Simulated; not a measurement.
# Hf4Ca2Be4, PBE: a self-consistent calculation at fixed positions

Program: an electronic-structure code (development build), plane waves with its own PAW datasets. The cell is a known structure type with other elements put in, at an estimated volume. It was generated, and needn't be a real material.

## Input

Lengths are in Å, energies in eV and positions fractional. Keys for the starting density, mixing and convergence are left out.

```yaml
crystal:
  lattice:
    - [4.162792, 0.0, 0.0]
    - [0.0, 4.162792, 0.0]
    - [0.0, 0.0, 10.272361]
  atoms:
    - { symbol: Hf, position: [0.25, 0.25, 0.368] }
    - { symbol: Hf, position: [0.75, 0.75, 0.632] }
    - { symbol: Ca, position: [0.25, 0.25, 0.749] }
    - { symbol: Ca, position: [0.75, 0.75, 0.251] }
    - { symbol: Be, position: [0.25, 0.25, 0.108] }
    - { symbol: Be, position: [0.75, 0.75, 0.892] }
    - { symbol: Hf, position: [0.75, 0.25, 0.0] }
    - { symbol: Hf, position: [0.25, 0.75, 0.0] }
    - { symbol: Be, position: [0.75, 0.25, 0.5] }
    - { symbol: Be, position: [0.25, 0.75, 0.5] }
kpoints:
  mp_grid: { grid: [4, 4, 2], shift: [0.5, 0.5, 0.0] }
magnetization:
  spin_polarized: false
scf:
  occupations: { method: fermi_dirac }
  lower_state_search: "off"
hamiltonian:
  pseudopotentials: { kind: paw }
  xc: pbe
basis:
  ecutwfc: 420
```

## Result

- Free energy: -66884.9053 eV per cell, -6688.4905 eV per atom (its zero depends on the PAW datasets)
- Energy extrapolated to zero smearing: -66884.7850 eV per cell
- Valence electrons: 132
- k-points at the start of the run: 6
- Spin: not polarised

Electrons near each atom are the smooth valence density's integral over a sphere (radii in Å: Hf 1.40, Ca 1.40, Be 1.31). The spheres may overlap, only waves up to 11 Å⁻¹ are summed, and the values aren't ionic charges.

| Atom | Electrons |
|---|---|
| Hf 1 | 23.98 |
| Hf 2 | 23.98 |
| Ca 3 | 8.57 |
| Ca 4 | 8.57 |
| Be 5 | 2.47 |
| Be 6 | 2.47 |
| Hf 7 | 24.34 |
| Hf 8 | 24.34 |
| Be 9 | 2.07 |
| Be 10 | 2.07 |

Long-wave Fourier components of the smooth valence density, as its integral over the cell times exp(-iG·r), in electrons:

| h k l | d, Å | Re | Im |
|---|---|---|---|
| 0 0 1 | 10.272 | 15.3 | 0.00 |
| 0 0 2 | 5.136 | 28.4 | 0.00 |
| 0 1 1 | 3.858 | -17.2 | 0.00 |
| 0 1 -1 | 3.858 | 17.2 | 0.00 |
| 1 0 1 | 3.858 | -17.2 | 0.00 |
| 1 0 -1 | 3.858 | 17.2 | 0.00 |
| 0 0 3 | 3.424 | 65.3 | 0.00 |
| 0 1 2 | 3.234 | 34.4 | 0.00 |
| 0 1 -2 | 3.234 | -34.4 | 0.00 |
| 1 0 2 | 3.234 | 34.4 | 0.00 |
| 1 0 -2 | 3.234 | -34.4 | 0.00 |
| 1 1 0 | 2.943 | -11.0 | 0.00 |
| 1 -1 0 | 2.943 | 11.0 | 0.00 |
| 1 1 1 | 2.830 | 53.9 | 0.00 |

This state isn't known to be the ground state.
